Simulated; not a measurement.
# O8B4Na4, a composed functional: a self-consistent calculation at fixed positions

Program: an electronic-structure code (development build), plane waves with its own PAW datasets. The cell is a known structure type with other elements put in, then strained and with its atoms displaced. It was generated, and needn't be a real material.

## Input

Lengths are in Å, energies in eV and positions fractional. Keys for the starting density, mixing and convergence are left out.

```yaml
crystal:
  lattice:
    - [6.300579, 0.12386, 0.139205]
    - [0.092248, 4.794318, 0.029507]
    - [-2.815393, -0.018458, 6.083942]
  atoms:
    - { symbol: O, position: [0.075201, 0.380552, 0.250128] }
    - { symbol: O, position: [0.9118, 0.875, 0.252073] }
    - { symbol: O, position: [0.896713, 0.650198, 0.74575] }
    - { symbol: O, position: [0.071254, 0.148518, 0.737787] }
    - { symbol: B, position: [0.115417, 0.669467, 0.273466] }
    - { symbol: B, position: [0.89419, 0.158909, 0.234743] }
    - { symbol: B, position: [0.875981, 0.317723, 0.743672] }
    - { symbol: B, position: [0.141509, 0.824411, 0.773939] }
    - { symbol: O, position: [0.358808, 0.792948, 0.316138] }
    - { symbol: O, position: [0.645277, 0.283283, 0.183026] }
    - { symbol: O, position: [0.658782, 0.227537, 0.693067] }
    - { symbol: O, position: [0.375253, 0.715063, 0.828631] }
    - { symbol: Na, position: [0.419423, 0.224143, 0.335463] }
    - { symbol: Na, position: [0.586164, 0.688026, 0.154929] }
    - { symbol: Na, position: [0.558958, 0.812853, 0.661968] }
    - { symbol: Na, position: [0.446431, 0.268883, 0.854872] }
kpoints:
  mp_grid: { grid: [3, 4, 3], shift: [0.5, 0.5, 0.0] }
magnetization:
  spin_polarized: false
scf:
  occupations: { method: fermi_dirac, width: 0.0188 }
  lower_state_search: "off"
hamiltonian:
  pseudopotentials: { kind: paw }
  xc:
    exchange: { pbe: { weight: 1.0, kappa: 1.294, mu: 0.2778 } }
    correlation: pbe
basis:
  ecutwfc: 420
```

## Result

- Free energy: -11220.8241 eV per cell, -701.3015 eV per atom (its zero depends on the PAW datasets)
- Energy extrapolated to zero smearing: -11220.8241 eV per cell
- Valence electrons: 96
- k-points at the start of the run: 18
- Spin: not polarised

Electrons near each atom are the smooth valence density's integral over a sphere (radii in Å: O 0.95, B 1.15, Na 1.40). The spheres may overlap, only waves up to 11 Å⁻¹ are summed, and the values aren't ionic charges.

| Atom | Electrons |
|---|---|
| O 1 | 5.90 |
| O 2 | 5.95 |
| O 3 | 5.70 |
| O 4 | 5.84 |
| B 5 | 3.87 |
| B 6 | 4.09 |
| B 7 | 4.33 |
| B 8 | 3.42 |
| O 9 | 5.72 |
| O 10 | 5.79 |
| O 11 | 5.91 |
| O 12 | 5.83 |
| Na 13 | 8.77 |
| Na 14 | 8.99 |
| Na 15 | 8.97 |
| Na 16 | 8.85 |

Long-wave Fourier components of the smooth valence density, as the integral over the cell of the density times exp(-iG·r), in electrons:

| h k l | d, Å | Re | Im |
|---|---|---|---|
| 0 0 1 | 6.144 | 1.31 | -0.40 |
| 1 0 0 | 5.773 | -17.8 | 2.57 |
| 1 0 -1 | 5.428 | -0.56 | 2.38 |
| 0 1 0 | 4.791 | 0.32 | -1.00 |
| 0 1 1 | 3.799 | -5.95 | 2.19 |
| 1 1 0 | 3.762 | -0.12 | -1.03 |
| 0 1 -1 | 3.758 | -5.65 | -2.77 |
| 1 1 -1 | 3.643 | 0.81 | 0.67 |
| 1 -1 0 | 3.616 | 0.05 | -0.39 |
| 1 0 1 | 3.557 | -3.59 | 0.17 |
| 1 -1 -1 | 3.543 | 3.44 | 1.41 |
| 1 0 -2 | 3.317 | -25.0 | -0.56 |
| 2 0 -1 | 3.140 | 0.92 | -2.83 |
| 0 0 2 | 3.072 | -45.6 | 0.48 |

This state isn't known to be the ground state.
